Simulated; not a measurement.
# CdCl, a composed functional: a self-consistent calculation at fixed positions

Program: an electronic-structure code (development build), plane waves with its own PAW datasets. The system is an isolated atom, molecule or cluster in a periodic box.

## Input

Lengths are in Å, energies in eV and positions fractional. Keys for the starting density, mixing and convergence are left out.

```yaml
crystal:
  lattice:
    - [9.775848, 0.0, 0.0]
    - [0.0, 10.749692, 0.0]
    - [0.0, 0.0, 8.871783]
  atoms:
    - { symbol: Cd, position: [0.56482947, 0.593749676, 0.518956051], spin: 0.5 }
    - { symbol: Cl, position: [0.43517053, 0.406250324, 0.481043949], spin: 0.5 }
kpoints:
  mp_grid: { grid: [1, 1, 1], shift: [0.0, 0.0, 0.0] }
magnetization:
  spin_polarized: true
scf:
  occupations: { method: fermi_dirac }
hamiltonian:
  pseudopotentials: { kind: paw }
  xc: { exchange: r2scan, correlation: pbesol }
basis:
  ecutwfc: 500
```

## Result

- Free energy: -9363.2054 eV per cell, -4681.6027 eV per atom (its zero depends on the PAW datasets)
- Energy extrapolated to zero smearing: -9363.2053 eV per cell
- Valence electrons: 27
- k-points at the start of the run: 1
- Spin: collinear
- Total spin moment of the cell: about 1.0 μB

Electrons near each atom are the smooth valence density's integral over a sphere (radii in Å: Cd 1.40, Cl 1.28). The spheres may overlap, only waves up to 11 Å⁻¹ are summed, and the values aren't ionic charges. The spin moments are the program's own, from other spheres that don't overlap.

| Atom | Electrons | Spin moment, μB |
|---|---|---|
| Cd 1 | 18.55 | 0.14 |
| Cl 2 | 6.20 | 0.13 |

Long-wave Fourier components of the smooth valence density, as its integral over the cell times exp(-iG·r), in electrons:

| h k l | d, Å | Re | Im |
|---|---|---|---|
| 0 1 0 | 10.750 | -21.5 | 6.69 |
| 1 0 0 | 9.776 | -23.6 | 4.77 |
| 0 0 1 | 8.872 | -25.2 | 1.43 |
| 1 1 0 | 7.232 | 13.4 | -9.80 |
| 1 -1 0 | 7.232 | 24.3 | 2.15 |
| 0 1 1 | 6.842 | 18.5 | -7.63 |
| 0 1 -1 | 6.842 | 21.8 | -5.34 |
| 1 0 1 | 6.570 | 20.9 | -5.90 |
| 1 0 -1 | 6.570 | 23.2 | -3.35 |
| 1 1 1 | 5.606 | -10.2 | 10.2 |
| 1 1 -1 | 5.606 | -14.9 | 8.83 |
| 1 -1 1 | 5.606 | -23.3 | -0.73 |
| 1 -1 -1 | 5.606 | -22.3 | -3.44 |
| 0 2 0 | 5.375 | 8.78 | -10.5 |

This state isn't known to be the ground state.
